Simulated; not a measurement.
# S4Nb2Sn2, r2SCAN: a self-consistent calculation at fixed positions

Program: an electronic-structure code (development build), plane waves with its own PAW datasets. The cell matches entry 1524323 of the Crystallography Open Database, at 0.996 times its volume per atom.

## Input

Lengths are in Å, energies in eV and positions fractional. Keys for the starting density, mixing and convergence are left out.

```yaml
crystal:
  lattice:
    - [3.319258, 0.0, 0.0]
    - [-1.659629, 2.874563, 0.0]
    - [0.0, 0.0, 17.345221]
  atoms:
    - { symbol: S, position: [0.0, 0.0, 0.16] }
    - { symbol: S, position: [0.0, 0.0, 0.66] }
    - { symbol: S, position: [0.0, 0.0, 0.34] }
    - { symbol: S, position: [0.0, 0.0, 0.84] }
    - { symbol: Nb, position: [0.3333, 0.6667, 0.25] }
    - { symbol: Nb, position: [0.6666, 0.3333, 0.75] }
    - { symbol: Sn, position: [0.0, 0.0, 0.0] }
    - { symbol: Sn, position: [0.0, 0.0, 0.5] }
kpoints:
  mp_grid: { grid: [6, 6, 1], shift: [0.0, 0.0, 0.5] }
magnetization:
  spin_polarized: false
scf:
  occupations: { method: fermi_dirac }
  lower_state_search: "off"
hamiltonian:
  pseudopotentials: { kind: paw }
  xc: r2scan
basis:
  ecutwfc: 500
```

## Result

- Free energy: -24835.8106 eV per cell, -3104.4763 eV per atom (its zero depends on the PAW datasets)
- Energy extrapolated to zero smearing: -24835.7678 eV per cell
- Valence electrons: 78
- k-points at the start of the run: 13
- Spin: not polarised

Electrons near each atom are the smooth valence density's integral over a sphere (radii in Å: S 1.32, Nb 1.40, Sn 1.40). The spheres may overlap, only waves up to 11 Å⁻¹ are summed, and the values aren't ionic charges.

| Atom | Electrons |
|---|---|
| S 1 | 5.54 |
| S 2 | 5.54 |
| S 3 | 5.54 |
| S 4 | 5.54 |
| Nb 5 | 11.50 |
| Nb 6 | 11.50 |
| Sn 7 | 12.07 |
| Sn 8 | 12.07 |

Long-wave Fourier components of the smooth valence density, as its integral over the cell times exp(-iG·r), in electrons:

| h k l | d, Å | Re | Im |
|---|---|---|---|
| 0 0 2 | 8.673 | -7.25 | 0.00 |
| 0 0 4 | 4.336 | 28.9 | 0.00 |
| 0 0 6 | 2.891 | 12.6 | 0.00 |
| 0 1 0 | 2.875 | 18.8 | 0.00 |
| 1 0 0 | 2.875 | 18.8 | 0.00 |
| 1 -1 0 | 2.875 | 18.8 | 0.00 |
| 0 1 1 | 2.836 | 11.0 | 0.00 |
| 0 1 -1 | 2.836 | -11.0 | 0.00 |
| 1 0 1 | 2.836 | -11.0 | 0.00 |
| 1 0 -1 | 2.836 | 11.0 | 0.00 |
| 1 -1 1 | 2.836 | 11.0 | 0.00 |
| 1 -1 -1 | 2.836 | -11.0 | 0.00 |
| 0 1 2 | 2.729 | 17.1 | 0.00 |
| 0 1 -2 | 2.729 | 17.1 | 0.00 |

This state isn't known to be the ground state.
